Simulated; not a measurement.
# Fe2, PBE: a self-consistent calculation at fixed positions

Program: an electronic-structure code (development build), plane waves with its own PAW datasets. The cell is a known structure type with other elements put in, at an estimated volume. It was generated, and needn't be a real material.

## Input

Lengths are in Å, energies in eV and positions fractional. Keys for the starting density, mixing and convergence are left out.

```yaml
crystal:
  lattice:
    - [3.55117559, 1.77558779, 1.77558779]
    - [1.77558779, 3.55117559, 1.77558779]
    - [1.77558779, 1.77558779, 3.55117559]
  atoms:
    - { symbol: Fe, position: [0.0, 0.0, 0.0], spin: 2.45, spin_axis: [0.0, 0.0, 1.0] }
    - { symbol: Fe, position: [0.5, 0.5, 0.5], spin: 2.45, spin_axis: [1.0, 0.0, 0.0] }
kpoints:
  mp_grid: { grid: [8, 8, 8], shift: [0.5, 0.5, 0.5] }
magnetization:
  noncollinear: true
  spin_orbit: false
scf:
  occupations: { method: fermi_dirac, width: 0.0277 }
hamiltonian:
  pseudopotentials: { kind: paw }
  xc: pbe
basis:
  ecutwfc: 420
```

## Result

The moments were held by a constraint that the input above leaves out: spin_locking {"lock_directions": true}.

- Free energy: -8960.6587 eV per cell, -4480.3294 eV per atom (its zero depends on the PAW datasets)
- Energy extrapolated to zero smearing: -8960.6541 eV per cell
- Valence electrons: 32
- k-points at the start of the run: 60
- Spin: spinor wavefunctions
- Total spin moment of the cell: about (1.8, 0.0, 1.8) μB

Electrons near each atom are the smooth valence density's integral over a sphere (radii in Å: Fe 1.40). The spheres may overlap, only waves up to 11 Å⁻¹ are summed, and the values aren't ionic charges. The spin moments are the program's own, under a smooth weight round each atom that overlaps its neighbours', so an atom can show some of a neighbour's spin and they needn't add up to the total.

| Atom | Electrons | Spin moment (x, y, z), μB |
|---|---|---|
| Fe 1 | 16.09 | 0.03, 0.00, 1.77 |
| Fe 2 | 16.09 | 1.77, 0.00, 0.03 |

Long-wave Fourier components of the smooth valence density, as its integral over the cell times exp(-iG·r), in electrons:

| h k l | d, Å | Re | Im |
|---|---|---|---|
| 1 0 1 | 2.050 | 17.1 | 0.00 |
| 1 1 0 | 2.050 | 17.1 | 0.00 |
| 0 1 1 | 2.050 | 17.1 | 0.00 |
| 2 2 2 | 2.050 | 17.1 | 0.00 |
| 1 1 2 | 1.776 | 14.7 | 0.00 |
| 2 1 1 | 1.776 | 14.7 | 0.00 |
| 1 2 1 | 1.776 | 14.7 | 0.00 |
| 0 1 -1 | 1.256 | 8.73 | 0.00 |
| 1 0 -1 | 1.256 | 8.73 | 0.00 |
| 1 -1 0 | 1.256 | 8.73 | 0.00 |
| 2 3 3 | 1.256 | 8.76 | 0.00 |
| 3 2 3 | 1.256 | 8.76 | 0.00 |
| 3 3 2 | 1.256 | 8.76 | 0.00 |
| 0 0 2 | 1.071 | 5.97 | 0.00 |
